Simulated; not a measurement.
# Ru2Mn4, r2SCAN: a self-consistent calculation at fixed positions

Program: an electronic-structure code (development build), plane waves with its own PAW datasets. The cell is a known structure type with other elements put in, at an estimated volume. It was generated, and needn't be a real material.

## Input

Lengths are in Å, energies in eV and positions fractional. Keys for the starting density, mixing and convergence are left out.

```yaml
crystal:
  lattice:
    - [5.044189, 0.0, 0.0]
    - [0.0, 5.044189, 0.0]
    - [0.0, 0.0, 3.477366]
  atoms:
    - { symbol: Ru, position: [0.0, 0.0, 0.0] }
    - { symbol: Ru, position: [0.5, 0.5, 0.5] }
    - { symbol: Mn, position: [0.31, 0.31, 0.0] }
    - { symbol: Mn, position: [0.19, 0.81, 0.5] }
    - { symbol: Mn, position: [0.69, 0.69, 0.0] }
    - { symbol: Mn, position: [0.81, 0.19, 0.5] }
kpoints:
  mp_grid: { grid: [4, 4, 5], shift: [0.0, 0.0, 0.5] }
magnetization:
  spin_polarized: false
scf:
  occupations: { method: fermi_dirac }
  lower_state_search: "off"
hamiltonian:
  pseudopotentials: { kind: paw }
  xc: r2scan
basis:
  ecutwfc: 500
```

## Result

- Free energy: -27385.4251 eV per cell, -4564.2375 eV per atom (its zero depends on the PAW datasets)
- Energy extrapolated to zero smearing: -27385.2468 eV per cell
- Valence electrons: 92
- k-points at the start of the run: 18
- Spin: not polarised

Electrons near each atom are the smooth valence density's integral over a sphere (radii in Å: Ru 1.40, Mn 1.40). The spheres may overlap, only waves up to 11 Å⁻¹ are summed, and the values aren't ionic charges.

| Atom | Electrons |
|---|---|
| Ru 1 | 16.20 |
| Ru 2 | 16.20 |
| Mn 3 | 15.17 |
| Mn 4 | 15.17 |
| Mn 5 | 15.17 |
| Mn 6 | 15.17 |

Long-wave Fourier components of the smooth valence density, as its integral over the cell times exp(-iG·r), in electrons:

| h k l | d, Å | Re | Im |
|---|---|---|---|
| 1 1 0 | 3.567 | 28.4 | 0.00 |
| 1 -1 0 | 3.567 | 28.4 | 0.00 |
| 0 1 1 | 2.863 | 3.56 | 0.00 |
| 0 1 -1 | 2.863 | 3.56 | 0.00 |
| 1 0 1 | 2.863 | 3.56 | 0.00 |
| 1 0 -1 | 2.863 | 3.56 | 0.00 |
| 0 2 0 | 2.522 | -10.8 | 0.00 |
| 2 0 0 | 2.522 | -10.8 | 0.00 |
| 1 1 1 | 2.490 | -31.5 | 0.00 |
| 1 1 -1 | 2.490 | -31.5 | 0.00 |
| 1 -1 1 | 2.490 | 31.5 | 0.00 |
| 1 -1 -1 | 2.490 | 31.5 | 0.00 |
| 1 2 0 | 2.256 | 21.4 | 0.00 |
| 1 -2 0 | 2.256 | -21.4 | 0.00 |

This state isn't known to be the ground state.
